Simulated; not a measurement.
# Re2, LDA +U with spin-orbit coupling: a self-consistent calculation at fixed positions

Program: an electronic-structure code (development build), plane waves with its own PAW datasets. The cell matches entry 1539233 of the Crystallography Open Database, at 1.038 times its volume per atom.

## Input

Lengths are in Å, energies in eV and positions fractional. Keys for the starting density, mixing and convergence are left out.

```yaml
crystal:
  lattice:
    - [2.521923, 0.0, 0.0]
    - [-1.260961, 2.18405, 0.0]
    - [0.0, 0.0, 4.069903]
  atoms:
    - { symbol: Re, position: [0.3333, 0.6667, 0.25] }
    - { symbol: Re, position: [0.6666, 0.3333, 0.75] }
kpoints:
  mp_grid: { grid: [8, 8, 5], shift: [0.0, 0.0, 0.0] }
magnetization:
  noncollinear: true
  spin_orbit: true
scf:
  occupations: { method: cold, width: 0.0155 }
hamiltonian:
  pseudopotentials: { kind: paw_fr }
  xc: lda
  hubbard:
    projectors: all-electron-ortho-atomic
    sites: [{ species: Re, l: d, u: 2.34, j: 0.64 }]
basis:
  ecutwfc: 420
```

## Result

- Free energy: -21260.3744 eV per cell, -10630.1872 eV per atom (its zero depends on the PAW datasets)
- Energy extrapolated to zero smearing: -21260.3744 eV per cell
- Valence electrons: 30
- k-points at the start of the run: 63
- Spin: spinor wavefunctions, with every site's spin moment under 0.01 μB

Electrons near each atom are the smooth valence density's integral over a sphere (radii in Å: Re 1.40). The spheres may overlap, only waves up to 11 Å⁻¹ are summed, and the values aren't ionic charges.

| Atom | Electrons |
|---|---|
| Re 1 | 15.27 |
| Re 2 | 15.27 |

Eigenvalues of the Hubbard occupation matrices (spin and orbital together):

- Re 1 5d: 0.57 0.57 0.58 0.58 0.58 0.58 0.68 0.68 0.68 0.68
- Re 2 5d: 0.57 0.57 0.58 0.58 0.58 0.58 0.68 0.68 0.68 0.68

Long-wave Fourier components of the smooth valence density, as its integral over the cell times exp(-iG·r), in electrons:

| h k l | d, Å | Re | Im |
|---|---|---|---|
| 0 1 0 | 2.184 | -5.37 | 0.00 |
| 1 0 0 | 2.184 | -5.38 | 0.00 |
| 1 -1 0 | 2.184 | -5.38 | 0.00 |
| 0 0 2 | 2.035 | -9.45 | 0.00 |
| 0 1 1 | 1.925 | 7.31 | 0.00 |
| 0 1 -1 | 1.925 | -7.31 | 0.00 |
| 1 0 1 | 1.925 | -7.31 | 0.00 |
| 1 0 -1 | 1.925 | 7.31 | 0.00 |
| 1 -1 1 | 1.925 | 7.31 | 0.00 |
| 1 -1 -1 | 1.925 | -7.31 | 0.00 |
| 0 1 2 | 1.489 | 2.19 | 0.00 |
| 0 1 -2 | 1.489 | 2.19 | 0.00 |
| 1 0 2 | 1.489 | 2.19 | 0.00 |
| 1 0 -2 | 1.489 | 2.19 | 0.00 |

This state isn't known to be the ground state.
